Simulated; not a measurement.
# RuBeH3, a composed functional: a self-consistent calculation at fixed positions

Program: an electronic-structure code (development build), plane waves with its own PAW datasets. The cell is a known structure type with other elements put in, then strained and with its atoms displaced. It was generated, and needn't be a real material.

## Input

Lengths are in Å, energies in eV and positions fractional. Keys for the starting density, mixing and convergence are left out.

```yaml
crystal:
  lattice:
    - [3.148092, 0.024964, 0.007536]
    - [0.024964, 3.149138, -0.020771]
    - [0.007536, -0.020771, 3.074157]
  atoms:
    - { symbol: Ru, position: [0.464883, 0.47311, 0.522957] }
    - { symbol: Be, position: [0.03751, 0.986239, 0.012589] }
    - { symbol: H, position: [0.944733, 0.049768, 0.516699] }
    - { symbol: H, position: [0.534772, 0.994699, 0.013548] }
    - { symbol: H, position: [0.992391, 0.532645, 0.08524] }
kpoints:
  mp_grid: { grid: [6, 6, 6], shift: [0.5, 0.5, 0.0] }
magnetization:
  spin_polarized: false
scf:
  occupations: { method: fermi_dirac, width: 0.0261 }
  lower_state_search: "off"
hamiltonian:
  pseudopotentials: { kind: paw }
  xc: { exchange: rpw86, correlation: pbe }
basis:
  ecutwfc: 420
```

## Result

- Free energy: -6061.6503 eV per cell, -1212.3301 eV per atom (its zero depends on the PAW datasets)
- Energy extrapolated to zero smearing: -6061.6461 eV per cell
- Valence electrons: 21
- k-points at the start of the run: 108
- Spin: not polarised

Electrons near each atom are the smooth valence density's integral over a sphere (radii in Å: Ru 1.40, Be 1.31, H 0.66). The spheres may overlap, only waves up to 11 Å⁻¹ are summed, and the values aren't ionic charges.

| Atom | Electrons |
|---|---|
| Ru 1 | 15.12 |
| Be 2 | 2.71 |
| H 3 | 0.70 |
| H 4 | 0.69 |
| H 5 | 0.70 |

Long-wave Fourier components of the smooth valence density, as its integral over the cell times exp(-iG·r), in electrons:

| h k l | d, Å | Re | Im |
|---|---|---|---|
| 0 1 0 | 3.149 | -8.65 | -1.69 |
| 1 0 0 | 3.148 | -8.56 | -2.01 |
| 0 0 1 | 3.074 | -8.61 | 1.05 |
| 1 1 0 | 2.244 | 6.09 | 2.83 |
| 0 1 -1 | 2.214 | 6.17 | 2.16 |
| 1 -1 0 | 2.209 | 6.34 | 0.55 |
| 1 0 1 | 2.205 | 6.39 | 0.27 |
| 1 0 -1 | 2.194 | 5.91 | 2.47 |
| 0 1 1 | 2.185 | 6.49 | 0.72 |
| 1 1 -1 | 1.818 | -5.29 | -2.60 |
| 1 1 1 | 1.807 | -5.67 | -0.78 |
| 1 -1 1 | 1.805 | -5.84 | 0.46 |
| 1 -1 -1 | 1.783 | -5.48 | -1.37 |
| 0 2 0 | 1.574 | 4.03 | 0.86 |

This state isn't known to be the ground state.
